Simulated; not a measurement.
# HfAu2, PBE: a self-consistent calculation at fixed positions

Program: an electronic-structure code (development build), plane waves with its own PAW datasets. The cell is a crystal's, with a point defect. It was generated, and needn't be a real material.

## Input

Lengths are in Å, energies in eV and positions fractional. Keys for the starting density, mixing and convergence are left out.

```yaml
crystal:
  lattice:
    - [2.04759, 3.704334, 0.002806]
    - [-2.310787, 3.85629, -0.020239]
    - [0.01654, -0.007224, 3.138531]
  atoms:
    - { symbol: Hf, position: [0.038327, 0.988106, 0.995559] }
    - { symbol: Au, position: [0.358041, 0.32096, 0.546271] }
    - { symbol: Au, position: [0.74681, 0.627247, 0.400954] }
kpoints:
  mp_grid: { grid: [5, 5, 6], shift: [0.0, 0.5, 0.0] }
magnetization:
  spin_polarized: false
scf:
  occupations: { method: fermi_dirac }
  lower_state_search: "off"
hamiltonian:
  pseudopotentials: { kind: paw }
  xc: pbe
basis:
  ecutwfc: 420
```

## Result

- Free energy: -42019.8229 eV per cell, -14006.6076 eV per atom (its zero depends on the PAW datasets)
- Energy extrapolated to zero smearing: -42019.7915 eV per cell
- Valence electrons: 64
- k-points at the start of the run: 76
- Spin: not polarised

Electrons near each atom are the smooth valence density's integral over a sphere (radii in Å: Hf 1.40, Au 1.40). The spheres may overlap, only waves up to 11 Å⁻¹ are summed, and the values aren't ionic charges.

| Atom | Electrons |
|---|---|
| Hf 1 | 24.00 |
| Au 2 | 18.35 |
| Au 3 | 18.36 |

Long-wave Fourier components of the smooth valence density, as its integral over the cell times exp(-iG·r), in electrons:

| h k l | d, Å | Re | Im |
|---|---|---|---|
| 0 1 0 | 3.888 | 4.10 | -1.12 |
| 1 1 0 | 3.773 | 3.78 | -0.62 |
| 1 0 0 | 3.660 | 10.1 | -1.62 |
| 0 0 1 | 3.138 | -3.70 | -3.12 |
| 0 1 -1 | 2.456 | 17.7 | 0.69 |
| 0 1 1 | 2.429 | 30.1 | 6.78 |
| 1 1 -1 | 2.418 | 29.8 | -8.14 |
| 1 1 1 | 2.408 | 17.3 | -2.03 |
| 1 0 1 | 2.390 | 27.2 | -5.23 |
| 1 0 -1 | 2.375 | 12.2 | -2.88 |
| 1 2 0 | 2.247 | 30.5 | -1.32 |
| 1 -1 0 | 2.175 | 26.3 | -11.4 |
| 2 1 0 | 2.115 | 24.9 | -12.2 |
| 0 2 0 | 1.944 | 7.21 | 0.26 |

This state isn't known to be the ground state.
